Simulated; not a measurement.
# SeV3O6, r2SCAN: a self-consistent calculation at fixed positions

Program: an electronic-structure code (development build), plane waves with its own PAW datasets. The cell is a known structure type with other elements put in, at an estimated volume. It was generated, and needn't be a real material.

## Input

Lengths are in Å, energies in eV and positions fractional. Keys for the starting density, mixing and convergence are left out.

```yaml
crystal:
  lattice:
    - [2.58346903, 4.47469541, 0.0]
    - [-2.58346903, 4.47469541, 0.0]
    - [-2.58346903, 1.49156211, 4.64131342]
  atoms:
    - { symbol: Se, position: [0.70847, 0.58306, 0.12551] }
    - { symbol: V, position: [0.50655, 0.9869, 0.51975] }
    - { symbol: V, position: [0.2144, 0.5712, 0.6432] }
    - { symbol: V, position: [0.01272, 0.97456, 0.03806] }
    - { symbol: O, position: [0.9143, 0.4711, 0.8535] }
    - { symbol: O, position: [0.6146, 0.0608, 0.8535] }
    - { symbol: O, position: [0.3246, 0.7611, 0.8535] }
    - { symbol: O, position: [0.4383, 0.7511, 0.3359] }
    - { symbol: O, position: [0.8106, 0.1024, 0.3359] }
    - { symbol: O, position: [0.087, 0.4747, 0.3359] }
kpoints:
  mp_grid: { grid: [4, 5, 4], shift: [0.0, 0.0, 0.0] }
magnetization:
  spin_polarized: false
scf:
  occupations: { method: fermi_dirac, width: 0.011 }
  lower_state_search: "off"
hamiltonian:
  pseudopotentials: { kind: paw }
  xc: r2scan
basis:
  ecutwfc: 500
```

## Result

- Free energy: -17639.8452 eV per cell, -1763.9845 eV per atom (its zero depends on the PAW datasets)
- Energy extrapolated to zero smearing: -17639.8415 eV per cell
- Valence electrons: 91
- k-points at the start of the run: 42
- Spin: not polarised

Electrons near each atom are the smooth valence density's integral over a sphere (radii in Å: Se 1.40, V 1.40, O 0.95). The spheres may overlap, only waves up to 11 Å⁻¹ are summed, and the values aren't ionic charges.

| Atom | Electrons |
|---|---|
| Se 1 | 15.85 |
| V 2 | 12.32 |
| V 3 | 12.34 |
| V 4 | 12.48 |
| O 5 | 5.75 |
| O 6 | 5.75 |
| O 7 | 5.75 |
| O 8 | 5.75 |
| O 9 | 5.75 |
| O 10 | 5.75 |

Long-wave Fourier components of the smooth valence density, as its integral over the cell times exp(-iG·r), in electrons:

| h k l | d, Å | Re | Im |
|---|---|---|---|
| 0 0 1 | 4.641 | 3.93 | -3.26 |
| 0 1 1 | 4.260 | -1.27 | 3.63 |
| 1 0 0 | 4.260 | -1.28 | 3.62 |
| 1 1 0 | 4.260 | -1.28 | -3.62 |
| 0 1 0 | 3.764 | -0.96 | 15.8 |
| 1 0 -1 | 3.764 | -0.96 | 15.8 |
| 1 1 1 | 3.764 | -0.96 | -15.8 |
| 1 1 -1 | 2.748 | 22.5 | -9.39 |
| 1 0 1 | 2.748 | 22.5 | 9.39 |
| 0 1 2 | 2.748 | 22.5 | 9.38 |
| 1 -1 -1 | 2.583 | 20.3 | -0.23 |
| 1 2 1 | 2.583 | 20.3 | -0.24 |
| 2 1 0 | 2.583 | 20.3 | 0.23 |
| 0 1 -1 | 2.364 | -2.03 | 1.78 |

This state isn't known to be the ground state.
